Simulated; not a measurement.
# Cs2Cl4H6, a composed functional: a self-consistent calculation at fixed positions

Program: an electronic-structure code (development build), plane waves with its own PAW datasets. The cell is a known structure type with other elements put in, at an estimated volume. It was generated, and needn't be a real material.

## Input

Lengths are in Å, energies in eV and positions fractional. Keys for the starting density, mixing and convergence are left out.

```yaml
crystal:
  lattice:
    - [0.0, 4.986349, 0.0]
    - [4.986349, 0.0, 0.0]
    - [2.493174, 2.493174, -8.801323]
  atoms:
    - { symbol: Cs, position: [0.875, 0.125, 0.75] }
    - { symbol: Cs, position: [0.125, 0.875, 0.25] }
    - { symbol: Cl, position: [0.706, 0.456, 0.088] }
    - { symbol: Cl, position: [0.456, 0.706, 0.588] }
    - { symbol: Cl, position: [0.294, 0.544, 0.912] }
    - { symbol: Cl, position: [0.544, 0.294, 0.412] }
    - { symbol: H, position: [0.625, 0.375, 0.25] }
    - { symbol: H, position: [0.375, 0.625, 0.75] }
    - { symbol: H, position: [0.5, 0.5, 0.0] }
    - { symbol: H, position: [0.5, 0.0, 0.5] }
    - { symbol: H, position: [0.0, 0.5, 0.0] }
    - { symbol: H, position: [0.5, 0.5, 0.5] }
kpoints:
  mp_grid: { grid: [4, 4, 2], shift: [0.5, 0.5, 0.0] }
magnetization:
  spin_polarized: false
scf:
  occupations: { method: gaussian, width: 0.01 }
  lower_state_search: "off"
hamiltonian:
  pseudopotentials: { kind: paw }
  xc:
    exchange: { pbe: { weight: 1.0, kappa: 0.738, mu: 0.2797 } }
    correlation: pbesol
basis:
  ecutwfc: 420
```

## Result

- Free energy: -15932.8045 eV per cell, -1327.7337 eV per atom (its zero depends on the PAW datasets)
- Energy extrapolated to zero smearing: -15932.8045 eV per cell
- Valence electrons: 52
- k-points at the start of the run: 12
- Spin: not polarised

Electrons near each atom are the smooth valence density's integral over a sphere (radii in Å: Cs 1.40, Cl 1.28, H 0.66). The spheres may overlap, only waves up to 11 Å⁻¹ are summed, and the values aren't ionic charges.

| Atom | Electrons |
|---|---|
| Cs 1 | 6.69 |
| Cs 2 | 6.69 |
| Cl 3 | 6.66 |
| Cl 4 | 6.66 |
| Cl 5 | 6.66 |
| Cl 6 | 6.66 |
| H 7 | 0.85 |
| H 8 | 0.85 |
| H 9 | 0.79 |
| H 10 | 0.79 |
| H 11 | 0.79 |
| H 12 | 0.79 |

Long-wave Fourier components of the smooth valence density, as its integral over the cell times exp(-iG·r), in electrons:

| h k l | d, Å | Re | Im |
|---|---|---|---|
| 0 1 0 | 4.798 | -7.89 | 0.00 |
| 0 1 1 | 4.798 | -7.90 | 0.00 |
| 1 0 0 | 4.798 | -7.89 | 0.00 |
| 1 0 1 | 4.798 | 7.90 | 0.00 |
| 0 0 2 | 4.401 | -0.02 | 0.00 |
| 0 1 2 | 3.800 | -6.14 | 0.00 |
| 0 1 -1 | 3.800 | -6.12 | 0.00 |
| 1 0 2 | 3.800 | -6.14 | 0.00 |
| 1 0 -1 | 3.800 | 6.12 | 0.00 |
| 1 1 0 | 3.273 | 16.2 | 0.00 |
| 1 1 2 | 3.273 | -16.2 | 0.00 |
| 1 -1 1 | 3.273 | -16.2 | 0.00 |
| 1 -1 -1 | 3.273 | 16.2 | 0.00 |
| 0 1 3 | 2.876 | -11.8 | 0.00 |

This state isn't known to be the ground state.
